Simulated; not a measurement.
# BaF6Bi, PBE: a self-consistent calculation at fixed positions

Program: an electronic-structure code (development build), plane waves with its own PAW datasets. The cell is a known structure type with other elements put in, then strained and with its atoms displaced. It was generated, and needn't be a real material.

## Input

Lengths are in Å, energies in eV and positions fractional. Keys for the starting density, mixing and convergence are left out.

```yaml
crystal:
  lattice:
    - [3.811447, 2.458846, 2.52177]
    - [-3.663703, 2.019388, 2.684989]
    - [-0.306709, -4.350091, 2.489435]
  atoms:
    - { symbol: Ba, position: [0.503231, 0.471257, 0.492518] }
    - { symbol: F, position: [0.274024, 0.903199, 0.252749] }
    - { symbol: F, position: [0.233219, 0.236048, 0.904186] }
    - { symbol: F, position: [0.87711, 0.263141, 0.287131] }
    - { symbol: F, position: [0.728939, 0.091706, 0.734503] }
    - { symbol: F, position: [0.085524, 0.742315, 0.729269] }
    - { symbol: F, position: [0.730778, 0.730448, 0.055556] }
    - { symbol: Bi, position: [0.008786, 0.013616, 0.013601] }
kpoints:
  mp_grid: { grid: [4, 4, 4], shift: [0.5, 0.5, 0.0] }
magnetization:
  spin_polarized: false
scf:
  occupations: { method: fermi_dirac }
  lower_state_search: "off"
hamiltonian:
  pseudopotentials: { kind: paw }
  xc: pbe
basis:
  ecutwfc: 420
```

## Result

- Free energy: -23195.4314 eV per cell, -2899.4289 eV per atom (its zero depends on the PAW datasets)
- Energy extrapolated to zero smearing: -23195.3758 eV per cell
- Valence electrons: 67
- k-points at the start of the run: 32
- Spin: not polarised

Electrons near each atom are the smooth valence density's integral over a sphere (radii in Å: Ba 1.40, F 0.96, Bi 1.40). The spheres may overlap, only waves up to 11 Å⁻¹ are summed, and the values aren't ionic charges.

| Atom | Electrons |
|---|---|
| Ba 1 | 7.30 |
| F 2 | 6.91 |
| F 3 | 6.94 |
| F 4 | 6.73 |
| F 5 | 6.84 |
| F 6 | 6.73 |
| F 7 | 6.76 |
| Bi 8 | 14.68 |

Long-wave Fourier components of the smooth valence density, as its integral over the cell times exp(-iG·r), in electrons:

| h k l | d, Å | Re | Im |
|---|---|---|---|
| 1 0 0 | 5.045 | 13.3 | 0.83 |
| 0 1 0 | 4.944 | 14.6 | -1.86 |
| 0 0 1 | 4.896 | 13.2 | 0.30 |
| 1 0 -1 | 3.975 | 12.3 | -2.04 |
| 1 -1 0 | 3.716 | 10.0 | -1.40 |
| 0 1 -1 | 3.587 | 12.7 | 1.35 |
| 0 1 1 | 3.380 | 12.3 | 1.77 |
| 1 1 0 | 3.371 | 12.9 | -2.36 |
| 1 0 1 | 3.183 | 11.0 | 0.18 |
| 1 -1 -1 | 3.142 | 16.4 | -1.12 |
| 1 1 -1 | 3.056 | 12.3 | -0.87 |
| 1 -1 1 | 2.807 | 15.2 | 1.91 |
| 1 1 1 | 2.562 | -22.9 | -5.93 |
| 2 0 0 | 2.522 | -7.85 | -2.21 |

This state isn't known to be the ground state.
